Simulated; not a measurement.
# Cu8Pb8, r2SCAN: a self-consistent calculation at fixed positions

Program: an electronic-structure code (development build), plane waves with its own PAW datasets. The cell is a known structure type with other elements put in, then strained and with its atoms displaced. It was generated, and needn't be a real material.

## Input

Lengths are in Å, energies in eV and positions fractional. Keys for the starting density, mixing and convergence are left out.

```yaml
crystal:
  lattice:
    - [6.669724, 3.310514, 0.064173]
    - [0.007476, 6.606077, -0.020524]
    - [0.074435, -0.020524, 6.726659]
  atoms:
    - { symbol: Cu, position: [0.038082, 0.000412, 0.010621], spin: 1.0 }
    - { symbol: Cu, position: [0.002239, 0.980926, 0.494351], spin: 1.0 }
    - { symbol: Cu, position: [0.018913, 0.489621, 0.989679], spin: 1.0 }
    - { symbol: Cu, position: [0.987286, 0.5004, 0.49214], spin: 1.0 }
    - { symbol: Cu, position: [0.496159, 0.228515, 0.001798], spin: 1.0 }
    - { symbol: Cu, position: [0.505314, 0.218058, 0.496079], spin: 1.0 }
    - { symbol: Cu, position: [0.540059, 0.725167, 0.007564], spin: 1.0 }
    - { symbol: Cu, position: [0.49816, 0.746682, 0.506919], spin: 1.0 }
    - { symbol: Pb, position: [0.26653, 0.106354, 0.262736] }
    - { symbol: Pb, position: [0.256021, 0.117348, 0.755475] }
    - { symbol: Pb, position: [0.255764, 0.60749, 0.239109] }
    - { symbol: Pb, position: [0.276692, 0.594376, 0.723786] }
    - { symbol: Pb, position: [0.737829, 0.409853, 0.238995] }
    - { symbol: Pb, position: [0.772119, 0.373419, 0.744605] }
    - { symbol: Pb, position: [0.733163, 0.878729, 0.246952] }
    - { symbol: Pb, position: [0.774549, 0.861929, 0.766866] }
kpoints:
  mp_grid: { grid: [3, 3, 3], shift: [0.5, 0.0, 0.0] }
magnetization:
  spin_polarized: true
scf:
  occupations: { method: fermi_dirac }
hamiltonian:
  pseudopotentials: { kind: paw }
  xc: r2scan
basis:
  ecutwfc: 500
```

## Result

- Free energy: -148409.7801 eV per cell, -9275.6113 eV per atom (its zero depends on the PAW datasets)
- Energy extrapolated to zero smearing: -148409.6997 eV per cell
- Valence electrons: 264
- k-points at the start of the run: 14
- Spin: collinear, with every site's spin moment under 0.01 μB

Electrons near each atom are the smooth valence density's integral over a sphere (radii in Å: Cu 1.40, Pb 1.40). The spheres may overlap, only waves up to 11 Å⁻¹ are summed, and the values aren't ionic charges.

| Atom | Electrons |
|---|---|
| Cu 1 | 18.40 |
| Cu 2 | 18.35 |
| Cu 3 | 18.47 |
| Cu 4 | 18.43 |
| Cu 5 | 18.46 |
| Cu 6 | 18.46 |
| Cu 7 | 18.56 |
| Cu 8 | 18.49 |
| Pb 9 | 12.17 |
| Pb 10 | 12.18 |
| Pb 11 | 12.12 |
| Pb 12 | 12.15 |
| Pb 13 | 12.20 |
| Pb 14 | 12.15 |
| Pb 15 | 12.21 |
| Pb 16 | 12.12 |

Long-wave Fourier components of the smooth valence density, as its integral over the cell times exp(-iG·r), in electrons:

| h k l | d, Å | Re | Im |
|---|---|---|---|
| 0 0 1 | 6.725 | 0.18 | -2.42 |
| 1 0 0 | 6.665 | -2.93 | -0.88 |
| 1 1 0 | 5.925 | -10.4 | -4.76 |
| 0 1 0 | 5.913 | -0.30 | 2.34 |
| 1 0 1 | 4.787 | 0.47 | 3.03 |
| 1 0 -1 | 4.682 | 0.18 | -4.07 |
| 0 1 -1 | 4.475 | -4.27 | -0.79 |
| 1 1 1 | 4.455 | -3.98 | -3.38 |
| 1 1 -1 | 4.436 | -2.91 | -2.95 |
| 0 1 1 | 4.407 | -0.21 | -5.10 |
| 2 1 0 | 3.691 | 10.2 | -7.92 |
| 1 -1 0 | 3.683 | 3.97 | -5.55 |
| 0 0 2 | 3.363 | 55.9 | -2.07 |
| 2 0 0 | 3.332 | 52.9 | -8.45 |

This state isn't known to be the ground state.
